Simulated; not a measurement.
# Sb6Ti4Cu2Rh3BLu, r2SCAN: a self-consistent calculation at fixed positions

Program: an electronic-structure code (development build), plane waves with its own PAW datasets. The cell is a stack of two films. It was generated, and needn't be a real material.

## Input

Lengths are in Å, energies in eV and positions fractional. Keys for the starting density, mixing and convergence are left out.

```yaml
crystal:
  lattice:
    - [4.061945, 0.010622, -0.051701]
    - [0.010622, 3.969328, 0.015815]
    - [-0.277423, 0.084863, 21.137176]
  atoms:
    - { symbol: Sb, position: [0.224719, 0.5042, 0.20329] }
    - { symbol: Sb, position: [0.193434, 0.51503, 0.570562] }
    - { symbol: Sb, position: [0.727106, 0.016812, 0.281298] }
    - { symbol: Sb, position: [0.744442, 0.973424, 0.665126] }
    - { symbol: Ti, position: [0.222545, 0.544352, 0.320994] }
    - { symbol: Ti, position: [0.121246, 0.477155, 0.722884] }
    - { symbol: Ti, position: [0.643344, 0.931362, 0.153559] }
    - { symbol: Ti, position: [0.680218, 0.951671, 0.518614] }
    - { symbol: Sb, position: [0.705575, 0.545649, 0.042427] }
    - { symbol: Sb, position: [0.667603, 0.46309, 0.42865] }
    - { symbol: Cu, position: [0.193723, 0.01502, 0.056897] }
    - { symbol: Cu, position: [0.266944, 0.007876, 0.427653] }
    - { symbol: Rh, position: [0.294793, 0.641259, 0.936094] }
    - { symbol: Rh, position: [0.784091, 0.110019, 0.925862] }
    - { symbol: Rh, position: [0.807088, 0.595479, 0.819834] }
    - { symbol: B, position: [0.761659, 0.601085, 0.924664] }
    - { symbol: Lu, position: [0.279938, 0.088973, 0.833767] }
kpoints:
  mp_grid: { grid: [5, 5, 1], shift: [0.5, 0.0, 0.5] }
magnetization:
  spin_polarized: false
scf:
  occupations: { method: fermi_dirac, width: 0.0227 }
  lower_state_search: "off"
hamiltonian:
  pseudopotentials: { kind: paw }
  xc: r2scan
basis:
  ecutwfc: 500
```

## Result

- Free energy: -96422.3030 eV per cell, -5671.9002 eV per atom (its zero depends on the PAW datasets)
- Energy extrapolated to zero smearing: -96422.2928 eV per cell
- Valence electrons: 255
- k-points at the start of the run: 13
- Spin: not polarised

Electrons near each atom are the smooth valence density's integral over a sphere (radii in Å: Sb 1.40, Ti 1.40, Cu 1.40, Rh 1.40, B 1.15, Lu 1.40). The spheres may overlap, only waves up to 11 Å⁻¹ are summed, and the values aren't ionic charges.

| Atom | Electrons |
|---|---|
| Sb 1 | 13.33 |
| Sb 2 | 13.07 |
| Sb 3 | 13.23 |
| Sb 4 | 13.10 |
| Ti 5 | 10.81 |
| Ti 6 | 10.75 |
| Ti 7 | 10.74 |
| Ti 8 | 10.77 |
| Sb 9 | 13.06 |
| Sb 10 | 13.29 |
| Cu 11 | 18.32 |
| Cu 12 | 18.54 |
| Rh 13 | 16.57 |
| Rh 14 | 16.68 |
| Rh 15 | 16.37 |
| B 16 | 3.54 |
| Lu 17 | 23.02 |

Long-wave Fourier components of the smooth valence density, as its integral over the cell times exp(-iG·r), in electrons:

| h k l | d, Å | Re | Im |
|---|---|---|---|
| 0 0 1 | 21.131 | 22.7 | 9.95 |
| 0 0 2 | 10.566 | 13.2 | 32.8 |
| 0 0 3 | 7.044 | -15.7 | -0.13 |
| 0 0 4 | 5.283 | -6.32 | -1.76 |
| 0 0 5 | 4.226 | 3.98 | -33.4 |
| 1 0 0 | 4.061 | -2.13 | -15.7 |
| 1 0 -1 | 4.007 | 8.02 | -15.1 |
| 0 1 0 | 3.969 | 16.7 | 7.43 |
| 1 0 1 | 3.969 | 1.17 | 10.7 |
| 0 1 1 | 3.907 | 8.29 | 0.02 |
| 0 1 -1 | 3.895 | 0.60 | 4.42 |
| 1 0 -2 | 3.824 | -20.3 | 5.54 |
| 1 0 2 | 3.758 | -0.57 | -8.04 |
| 0 1 2 | 3.726 | 20.1 | 6.63 |

This state isn't known to be the ground state.
